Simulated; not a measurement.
# Hg2GeP4, PBE: a self-consistent calculation at fixed positions

Program: an electronic-structure code (development build), plane waves with its own PAW datasets. The cell is a crystal's, with a point defect. It was generated, and needn't be a real material.

## Input

Lengths are in Å, energies in eV and positions fractional. Keys for the starting density, mixing and convergence are left out.

```yaml
crystal:
  lattice:
    - [0.022257, 5.102208, -0.05291]
    - [5.471823, 0.022257, 0.082018]
    - [2.665739, 2.61468, -5.43385]
  atoms:
    - { symbol: Hg, position: [0.749408, 0.28801, 0.472093] }
    - { symbol: Ge, position: [0.495335, 0.541424, 0.004174] }
    - { symbol: Hg, position: [0.236021, 0.763215, 0.494836] }
    - { symbol: P, position: [0.142012, 0.7116, 0.220436] }
    - { symbol: P, position: [0.336861, 0.359589, 0.762887] }
    - { symbol: P, position: [0.620998, 0.073864, 0.251914] }
    - { symbol: P, position: [0.902075, 0.904993, 0.755518] }
kpoints:
  mp_grid: { grid: [4, 4, 4], shift: [0.0, 0.5, 0.5] }
magnetization:
  spin_polarized: false
scf:
  occupations: { method: fermi_dirac }
  lower_state_search: "off"
hamiltonian:
  pseudopotentials: { kind: paw }
  xc: pbe
basis:
  ecutwfc: 420
```

## Result

- Free energy: -34938.7730 eV per cell, -4991.2533 eV per atom (its zero depends on the PAW datasets)
- Energy extrapolated to zero smearing: -34938.7177 eV per cell
- Valence electrons: 74
- k-points at the start of the run: 32
- Spin: not polarised

Electrons near each atom are the smooth valence density's integral over a sphere (radii in Å: Hg 1.40, Ge 1.40, P 1.39). The spheres may overlap, only waves up to 11 Å⁻¹ are summed, and the values aren't ionic charges.

| Atom | Electrons |
|---|---|
| Hg 1 | 18.82 |
| Ge 2 | 12.97 |
| Hg 3 | 19.34 |
| P 4 | 4.82 |
| P 5 | 4.45 |
| P 6 | 4.65 |
| P 7 | 4.55 |

Long-wave Fourier components of the smooth valence density, as its integral over the cell times exp(-iG·r), in electrons:

| h k l | d, Å | Re | Im |
|---|---|---|---|
| 0 0 1 | 5.446 | -20.5 | -3.78 |
| 0 1 0 | 4.948 | -11.1 | 4.48 |
| 0 1 1 | 4.830 | -8.90 | 2.27 |
| 1 0 1 | 4.656 | -9.66 | 0.70 |
| 1 0 0 | 4.584 | -9.54 | -1.39 |
| 1 1 1 | 3.747 | -18.7 | -2.39 |
| 1 -1 0 | 3.714 | -17.6 | -2.79 |
| 1 -1 1 | 3.120 | 33.2 | 17.5 |
| 1 1 0 | 3.095 | 35.2 | 1.56 |
| 1 1 2 | 3.079 | 34.3 | -7.35 |
| 0 1 -1 | 3.068 | -7.22 | 2.38 |
| 1 -1 -1 | 3.020 | 34.5 | -1.31 |
| 1 0 2 | 2.986 | -12.6 | -0.28 |
| 0 1 2 | 2.984 | -8.15 | 2.62 |

This state isn't known to be the ground state.
